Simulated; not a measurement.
# F5PTiRb2K, a composed functional: a self-consistent calculation at fixed positions

Program: an electronic-structure code (development build), plane waves with its own PAW datasets. The cell is a crystal's, with a point defect. It was generated, and needn't be a real material.

## Input

Lengths are in Å, energies in eV and positions fractional. Keys for the starting density, mixing and convergence are left out.

```yaml
crystal:
  lattice:
    - [0.024519, 4.396188, 4.572778]
    - [4.786846, -0.205328, 4.802625]
    - [4.594675, 4.433863, -0.013156]
  atoms:
    - { symbol: F, position: [0.782642, 0.220757, 0.225122] }
    - { symbol: F, position: [0.232899, 0.778347, 0.212082] }
    - { symbol: P, position: [0.230783, 0.783983, 0.768596] }
    - { symbol: F, position: [0.793124, 0.225245, 0.772993] }
    - { symbol: F, position: [0.219492, 0.199368, 0.779607] }
    - { symbol: F, position: [0.781199, 0.783198, 0.242537] }
    - { symbol: Ti, position: [0.008218, 0.982394, 0.008259] }
    - { symbol: Rb, position: [0.256792, 0.260863, 0.240705] }
    - { symbol: Rb, position: [0.750215, 0.739816, 0.748779] }
    - { symbol: K, position: [0.479068, 0.489757, 0.526527] }
kpoints:
  mp_grid: { grid: [4, 3, 4], shift: [0.5, 0.5, 0.5] }
magnetization:
  spin_polarized: false
scf:
  occupations: { method: fermi_dirac, width: 0.0416 }
  lower_state_search: "off"
hamiltonian:
  pseudopotentials: { kind: paw }
  xc:
    exchange: { pbe: { weight: 1.0, kappa: 0.894, mu: 0.2789 } }
    correlation: lda
basis:
  ecutwfc: 420
```

## Result

- Free energy: -15713.9775 eV per cell, -1571.3977 eV per atom (its zero depends on the PAW datasets)
- Energy extrapolated to zero smearing: -15713.9529 eV per cell
- Valence electrons: 79
- k-points at the start of the run: 24
- Spin: not polarised

Electrons near each atom are the smooth valence density's integral over a sphere (radii in Å: F 0.96, P 1.39, Ti 1.40, Rb 1.40, K 1.40). The spheres may overlap, only waves up to 11 Å⁻¹ are summed, and the values aren't ionic charges.

| Atom | Electrons |
|---|---|
| F 1 | 6.71 |
| F 2 | 6.73 |
| P 3 | 4.80 |
| F 4 | 6.71 |
| F 5 | 6.72 |
| F 6 | 6.71 |
| Ti 7 | 11.59 |
| Rb 8 | 7.45 |
| Rb 9 | 7.47 |
| K 10 | 7.98 |

Long-wave Fourier components of the smooth valence density, as its integral over the cell times exp(-iG·r), in electrons:

| h k l | d, Å | Re | Im |
|---|---|---|---|
| 0 1 0 | 5.585 | 9.33 | -2.00 |
| 0 0 1 | 5.289 | 8.44 | -2.04 |
| 1 1 1 | 5.260 | 12.2 | -3.18 |
| 1 0 0 | 5.231 | 9.10 | 1.15 |
| 1 1 0 | 4.686 | 14.8 | -0.12 |
| 0 1 1 | 4.673 | 19.8 | -1.23 |
| 1 0 1 | 4.511 | 14.3 | -2.11 |
| 1 2 1 | 3.385 | 17.1 | -0.33 |
| 0 1 -1 | 3.337 | 8.99 | 1.44 |
| 1 -1 0 | 3.303 | 15.6 | 0.41 |
| 1 0 -1 | 3.237 | 14.9 | 0.27 |
| 1 1 2 | 3.191 | 14.9 | -2.50 |
| 2 1 1 | 3.169 | 9.34 | 1.36 |
| 1 2 0 | 2.903 | -0.78 | -4.74 |

This state isn't known to be the ground state.
